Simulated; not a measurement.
# KMnZr2P11, PBE: a self-consistent calculation at fixed positions

Program: an electronic-structure code (development build), plane waves with its own PAW datasets. The cell is a known structure type with other elements put in, then strained and with its atoms displaced. It was generated, and needn't be a real material.

## Input

Lengths are in Å, energies in eV and positions fractional. Keys for the starting density, mixing and convergence are left out.

```yaml
crystal:
  lattice:
    - [5.277568, 3.984642, -0.052696]
    - [5.209775, -3.893274, 0.053319]
    - [3.941885, 0.143407, -8.137258]
  atoms:
    - { symbol: K, position: [0.997755, 0.011369, 0.010078] }
    - { symbol: Mn, position: [0.996007, 0.008756, 0.496023] }
    - { symbol: Zr, position: [0.494884, 0.504197, 0.770078] }
    - { symbol: Zr, position: [0.482575, 0.511451, 0.236913] }
    - { symbol: P, position: [0.511166, 0.494916, 0.499134] }
    - { symbol: P, position: [0.334876, 0.686099, 0.995614] }
    - { symbol: P, position: [0.683554, 0.357119, 0.999267] }
    - { symbol: P, position: [0.24368, 0.256116, 0.34511] }
    - { symbol: P, position: [0.755125, 0.764258, 0.646231] }
    - { symbol: P, position: [0.261849, 0.279938, 0.877442] }
    - { symbol: P, position: [0.74465, 0.72588, 0.102607] }
    - { symbol: P, position: [0.207788, 0.786648, 0.711574] }
    - { symbol: P, position: [0.201071, 0.808614, 0.297405] }
    - { symbol: P, position: [0.785778, 0.172729, 0.308444] }
    - { symbol: P, position: [0.79878, 0.243728, 0.689064] }
kpoints:
  mp_grid: { grid: [3, 3, 3], shift: [0.5, 0.0, 0.5] }
magnetization:
  spin_polarized: false
scf:
  occupations: { method: fermi_dirac }
  lower_state_search: "off"
hamiltonian:
  pseudopotentials: { kind: paw }
  xc: pbe
basis:
  ecutwfc: 420
```

## Result

- Free energy: -22103.3568 eV per cell, -1473.5571 eV per atom (its zero depends on the PAW datasets)
- Energy extrapolated to zero smearing: -22103.1166 eV per cell
- Valence electrons: 103
- k-points at the start of the run: 14
- Spin: not polarised

Electrons near each atom are the smooth valence density's integral over a sphere (radii in Å: K 1.40, Mn 1.40, Zr 1.40, P 1.39). The spheres may overlap, only waves up to 11 Å⁻¹ are summed, and the values aren't ionic charges.

| Atom | Electrons |
|---|---|
| K 1 | 8.26 |
| Mn 2 | 14.77 |
| Zr 3 | 11.15 |
| Zr 4 | 10.97 |
| P 5 | 4.34 |
| P 6 | 4.42 |
| P 7 | 4.38 |
| P 8 | 4.30 |
| P 9 | 4.21 |
| P 10 | 4.50 |
| P 11 | 4.34 |
| P 12 | 4.27 |
| P 13 | 4.37 |
| P 14 | 4.19 |
| P 15 | 4.33 |

Long-wave Fourier components of the smooth valence density, as its integral over the cell times exp(-iG·r), in electrons:

| h k l | d, Å | Re | Im |
|---|---|---|---|
| 0 0 1 | 8.135 | -3.42 | -0.47 |
| 1 0 0 | 6.058 | -2.01 | -0.49 |
| 0 1 0 | 6.035 | -3.42 | 0.18 |
| 1 0 1 | 5.757 | -11.1 | -1.86 |
| 0 1 1 | 5.585 | -11.1 | -0.73 |
| 1 1 1 | 5.177 | -5.95 | -2.08 |
| 1 1 0 | 4.719 | 46.6 | -1.19 |
| 0 1 -1 | 4.341 | -9.03 | 3.60 |
| 1 0 -1 | 4.282 | -7.40 | -0.03 |
| 1 1 2 | 4.084 | 1.35 | -1.49 |
| 0 0 2 | 4.068 | 1.31 | 0.99 |
| 1 0 2 | 3.974 | 36.8 | 2.32 |
| 1 -1 0 | 3.937 | 35.1 | 2.97 |
| 0 1 2 | 3.867 | 34.8 | -1.64 |

This state isn't known to be the ground state.
